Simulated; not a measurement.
# LuI, RPBE: a self-consistent calculation at fixed positions

Program: an electronic-structure code (development build), plane waves with its own PAW datasets. The cell is a known structure type with other elements put in, then strained and with its atoms displaced. It was generated, and needn't be a real material.

## Input

Lengths are in Å, energies in eV and positions fractional. Keys for the starting density, mixing and convergence are left out.

```yaml
crystal:
  lattice:
    - [0.056269, 3.030549, 2.924355]
    - [3.072859, -0.028401, 3.009026]
    - [3.046285, 3.088645, -0.001827]
  atoms:
    - { symbol: Lu, position: [0.994075, 0.992398, 0.980639] }
    - { symbol: I, position: [0.498916, 0.488672, 0.511782] }
kpoints:
  mp_grid: { grid: [5, 5, 5], shift: [0.0, 0.5, 0.0] }
magnetization:
  spin_polarized: false
scf:
  occupations: { method: fermi_dirac }
  lower_state_search: "off"
hamiltonian:
  pseudopotentials: { kind: paw }
  xc: rpbe
basis:
  ecutwfc: 420
```

## Result

- Free energy: -22266.6632 eV per cell, -11133.3316 eV per atom (its zero depends on the PAW datasets)
- Energy extrapolated to zero smearing: -22266.6309 eV per cell
- Valence electrons: 42
- k-points at the start of the run: 63
- Spin: not polarised

Electrons near each atom are the smooth valence density's integral over a sphere (radii in Å: Lu 1.40, I 1.40). The spheres may overlap, only waves up to 11 Å⁻¹ are summed, and the values aren't ionic charges.

| Atom | Electrons |
|---|---|
| Lu 1 | 22.94 |
| I 2 | 15.22 |

Long-wave Fourier components of the smooth valence density, as its integral over the cell times exp(-iG·r), in electrons:

| h k l | d, Å | Re | Im |
|---|---|---|---|
| 0 1 0 | 3.546 | 7.31 | 0.08 |
| 0 0 1 | 3.502 | 7.16 | 3.13 |
| 1 1 1 | 3.501 | 6.88 | 3.81 |
| 1 0 0 | 3.414 | 7.21 | 0.61 |
| 1 0 1 | 3.073 | 27.4 | 2.08 |
| 0 1 1 | 3.030 | 27.1 | 2.89 |
| 1 1 0 | 2.966 | 26.8 | 2.22 |
| 1 1 2 | 2.169 | 20.1 | 3.88 |
| 0 1 -1 | 2.165 | 20.6 | 0.04 |
| 1 2 1 | 2.150 | 20.2 | 3.92 |
| 1 -1 0 | 2.147 | 20.6 | -0.60 |
| 2 1 1 | 2.104 | 19.8 | 3.26 |
| 1 0 -1 | 2.091 | 20.0 | -0.55 |
| 1 0 2 | 1.860 | 5.37 | 4.03 |

This state isn't known to be the ground state.
